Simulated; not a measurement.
# C6Sc2Al6, LDA: a self-consistent calculation at fixed positions

Program: an electronic-structure code (development build), plane waves with its own PAW datasets. The cell is disordered. It was generated, and needn't be a real material.

## Input

Lengths are in Å, energies in eV and positions fractional. Keys for the starting density, mixing and convergence are left out.

```yaml
crystal:
  lattice:
    - [6.11089, -0.863415, 0.175468]
    - [-0.255023, 5.338826, -0.354728]
    - [0.204362, -0.337467, 5.766328]
  atoms:
    - { symbol: C, position: [0.559281, 0.778559, 0.552207] }
    - { symbol: C, position: [0.3484, 0.928232, 0.422049] }
    - { symbol: C, position: [0.393817, 0.49413, 0.957357] }
    - { symbol: C, position: [0.319166, 0.846338, 0.861393] }
    - { symbol: C, position: [0.855947, 0.687429, 0.446247] }
    - { symbol: C, position: [0.587104, 0.213332, 0.762175] }
    - { symbol: Sc, position: [0.585996, 0.283128, 0.226634] }
    - { symbol: Sc, position: [0.796765, 0.872667, 0.898687] }
    - { symbol: Al, position: [0.886863, 0.119344, 0.491018] }
    - { symbol: Al, position: [0.114159, 0.723737, 0.165685] }
    - { symbol: Al, position: [0.133844, 0.218662, 0.143528] }
    - { symbol: Al, position: [0.226792, 0.167547, 0.718032] }
    - { symbol: Al, position: [0.922557, 0.396411, 0.869739] }
    - { symbol: Al, position: [0.23842, 0.53135, 0.490485] }
kpoints:
  mp_grid: { grid: [3, 4, 3], shift: [0.5, 0.0, 0.0] }
magnetization:
  spin_polarized: false
scf:
  occupations: { method: fermi_dirac }
  lower_state_search: "off"
hamiltonian:
  pseudopotentials: { kind: paw }
  xc: lda
basis:
  ecutwfc: 420
```

## Result

- Free energy: -8695.6227 eV per cell, -621.1159 eV per atom (its zero depends on the PAW datasets)
- Energy extrapolated to zero smearing: -8695.5194 eV per cell
- Valence electrons: 64
- k-points at the start of the run: 19
- Spin: not polarised

Electrons near each atom are the smooth valence density's integral over a sphere (radii in Å: C 1.06, Sc 1.40, Al 1.40). The spheres may overlap, only waves up to 11 Å⁻¹ are summed, and the values aren't ionic charges.

| Atom | Electrons |
|---|---|
| C 1 | 3.39 |
| C 2 | 3.55 |
| C 3 | 3.37 |
| C 4 | 3.33 |
| C 5 | 3.38 |
| C 6 | 3.38 |
| Sc 7 | 9.54 |
| Sc 8 | 9.61 |
| Al 9 | 2.38 |
| Al 10 | 2.57 |
| Al 11 | 2.56 |
| Al 12 | 2.72 |
| Al 13 | 2.53 |
| Al 14 | 2.44 |

Long-wave Fourier components of the smooth valence density, as its integral over the cell times exp(-iG·r), in electrons:

| h k l | d, Å | Re | Im |
|---|---|---|---|
| 1 0 0 | 6.056 | -8.90 | 6.74 |
| 0 0 1 | 5.727 | 4.19 | 1.60 |
| 0 1 0 | 5.226 | 5.04 | 1.36 |
| 1 -1 0 | 4.367 | 1.14 | -3.81 |
| 1 0 1 | 4.267 | -0.24 | 5.06 |
| 0 1 -1 | 4.102 | 7.78 | -6.99 |
| 1 0 -1 | 4.063 | 1.68 | -0.42 |
| 1 -1 1 | 3.716 | -4.19 | 6.07 |
| 0 1 1 | 3.657 | -7.04 | 3.32 |
| 1 1 0 | 3.643 | 1.11 | 8.86 |
| 1 -1 -1 | 3.272 | 13.0 | -1.40 |
| 1 1 -1 | 3.147 | 2.84 | 12.4 |
| 2 0 0 | 3.028 | -2.26 | 2.54 |
| 1 1 1 | 3.006 | 4.24 | 3.89 |

This state isn't known to be the ground state.
